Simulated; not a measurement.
# Al4As4, a composed functional: a self-consistent calculation at fixed positions

Program: an electronic-structure code (development build), plane waves with its own PAW datasets. The cell is strained, with displaced atoms. It was generated, and needn't be a real material.

## Input

Lengths are in Å, energies in eV and positions fractional. Keys for the starting density, mixing and convergence are left out.

```yaml
crystal:
  lattice:
    - [-5.455593, 0.106834, -0.065434]
    - [0.065434, 0.08338, 5.852387]
    - [-2.801913, 6.004169, 2.976857]
  atoms:
    - { symbol: Al, position: [0.98939, 0.991769, 0.999076] }
    - { symbol: Al, position: [0.475369, 0.552915, 0.993662] }
    - { symbol: Al, position: [0.247949, 0.710262, 0.555226] }
    - { symbol: Al, position: [0.743278, 0.278525, 0.496594] }
    - { symbol: As, position: [0.577698, 0.070407, 0.329571] }
    - { symbol: As, position: [0.132301, 0.657581, 0.232864] }
    - { symbol: As, position: [0.846651, 0.884769, 0.755248] }
    - { symbol: As, position: [0.3779, 0.392228, 0.741195] }
kpoints:
  mp_grid: { grid: [2, 2, 2], shift: [0, 0, 0] }
magnetization:
  spin_polarized: false
scf:
  occupations: { method: methfessel_paxton, width: 0.0488 }
hamiltonian:
  pseudopotentials: { kind: paw }
  xc:
    exchange: pbe
    correlation: pbe
    exx: { coeff: 0.325, omega: 0.317 }
basis:
  ecutwfc: 420
```

## Result

The hybrid ran on the mesh above. Its free energy and density were then corrected to a 4×4×3 mesh, by adding the change that a PBE run showed between the two meshes.

- Free energy: -21584.4910 eV per cell, -2698.0614 eV per atom (its zero depends on the PAW datasets)
- Valence electrons: 72
- k-points at the start of the run: 8
- Spin: not polarised

Electrons near each atom are the smooth valence density's integral over a sphere (radii in Å: Al 1.40, As 1.40). The spheres may overlap, only waves up to 11 Å⁻¹ are summed, and the values aren't ionic charges.

| Atom | Electrons |
|---|---|
| Al 1 | 2.05 |
| Al 2 | 2.21 |
| Al 3 | 2.48 |
| Al 4 | 2.17 |
| As 5 | 14.24 |
| As 6 | 14.35 |
| As 7 | 14.34 |
| As 8 | 14.46 |

Long-wave Fourier components of the smooth valence density, as its integral over the cell times exp(-iG·r), in electrons:

| h k l | d, Å | Re | Im |
|---|---|---|---|
| 0 0 1 | 5.904 | -5.19 | 2.26 |
| 0 1 1 | 5.303 | 0.04 | 1.52 |
| 0 1 0 | 5.182 | 3.67 | 6.35 |
| 1 0 1 | 5.023 | 2.01 | -3.90 |
| 1 0 0 | 4.879 | -4.63 | -1.96 |
| 1 -1 0 | 4.037 | -0.28 | 3.13 |
| 1 1 1 | 3.941 | -0.21 | 0.03 |
| 1 1 2 | 3.352 | -1.11 | -43.1 |
| 1 -1 1 | 3.345 | 1.45 | 41.3 |
| 1 -1 -1 | 3.320 | 11.2 | -41.2 |
| 0 1 2 | 3.310 | 5.66 | 4.43 |
| 1 0 2 | 3.251 | -8.20 | -4.51 |
| 0 1 -1 | 3.223 | -8.40 | 7.06 |
| 1 1 0 | 3.209 | -1.30 | 39.8 |

This state isn't known to be the ground state.
